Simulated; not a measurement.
# Gd2Cr2O8, a composed functional: a self-consistent calculation at fixed positions

Program: an electronic-structure code (development build), plane waves with its own PAW datasets. The cell matches entry 1008136 of the Crystallography Open Database, at 1.005 times its volume per atom.

## Input

Lengths are in Å, energies in eV and positions fractional. Keys for the starting density, mixing and convergence are left out.

```yaml
crystal:
  lattice:
    - [-3.607728, 3.607728, 3.162522]
    - [3.607728, -3.607728, 3.162522]
    - [3.607728, 3.607728, -3.162522]
  atoms:
    - { symbol: Gd, position: [0.0, 0.0, 0.0] }
    - { symbol: Gd, position: [0.75, 0.25, 0.5] }
    - { symbol: Cr, position: [0.5, 0.5, 0.0] }
    - { symbol: Cr, position: [0.25, 0.75, 0.5] }
    - { symbol: O, position: [0.514, 0.332, 0.182] }
    - { symbol: O, position: [0.082, 0.4, 0.318] }
    - { symbol: O, position: [0.15, 0.332, 0.818] }
    - { symbol: O, position: [0.082, 0.764, 0.682] }
    - { symbol: O, position: [0.236, 0.918, 0.318] }
    - { symbol: O, position: [0.668, 0.486, 0.818] }
    - { symbol: O, position: [0.6, 0.918, 0.682] }
    - { symbol: O, position: [0.668, 0.85, 0.182] }
kpoints:
  mp_grid: { grid: [4, 4, 4], shift: [0.0, 0.0, 0.0] }
magnetization:
  spin_polarized: false
scf:
  occupations: { method: fermi_dirac }
  lower_state_search: "off"
hamiltonian:
  pseudopotentials: { kind: paw }
  xc:
    exchange: { pbe: { weight: 1.0, kappa: 1.252, mu: 0.2514 } }
    correlation: { pbe: { weight: 1.0, beta: 0.0409 } }
basis:
  ecutwfc: 420
```

## Result

- Free energy: -30168.2535 eV per cell, -2514.0211 eV per atom (its zero depends on the PAW datasets)
- Energy extrapolated to zero smearing: -30167.5561 eV per cell
- Valence electrons: 112
- k-points at the start of the run: 13
- Spin: not polarised

Electrons near each atom are the smooth valence density's integral over a sphere (radii in Å: Gd 1.40, Cr 1.40, O 0.95). The spheres may overlap, only waves up to 11 Å⁻¹ are summed, and the values aren't ionic charges.

| Atom | Electrons |
|---|---|
| Gd 1 | 15.84 |
| Gd 2 | 15.84 |
| Cr 3 | 16.23 |
| Cr 4 | 16.23 |
| O 5 | 5.73 |
| O 6 | 5.73 |
| O 7 | 5.73 |
| O 8 | 5.73 |
| O 9 | 5.73 |
| O 10 | 5.73 |
| O 11 | 5.73 |
| O 12 | 5.73 |

Long-wave Fourier components of the smooth valence density, as its integral over the cell times exp(-iG·r), in electrons:

| h k l | d, Å | Re | Im |
|---|---|---|---|
| 1 0 0 | 4.756 | 0.48 | 0.48 |
| 0 1 0 | 4.756 | 0.48 | -0.48 |
| 0 1 -1 | 4.756 | 0.48 | 0.48 |
| 1 0 -1 | 4.756 | 0.48 | -0.48 |
| 1 -1 1 | 3.608 | 51.2 | 0.00 |
| 1 -1 -1 | 3.608 | 51.2 | 0.00 |
| 1 0 1 | 2.874 | -5.86 | 5.86 |
| 0 1 1 | 2.874 | -5.86 | -5.86 |
| 0 1 -2 | 2.874 | -5.86 | 5.86 |
| 1 0 -2 | 2.874 | -5.86 | -5.86 |
| 1 -2 0 | 2.874 | -5.86 | 5.86 |
| 1 -2 1 | 2.874 | -5.86 | -5.86 |
| 2 -1 0 | 2.874 | -5.86 | 5.86 |
| 2 -1 -1 | 2.874 | -5.86 | -5.86 |

A later search on this cell and these settings reached a state 4.9 meV per atom lower, so the state above isn't the ground state.
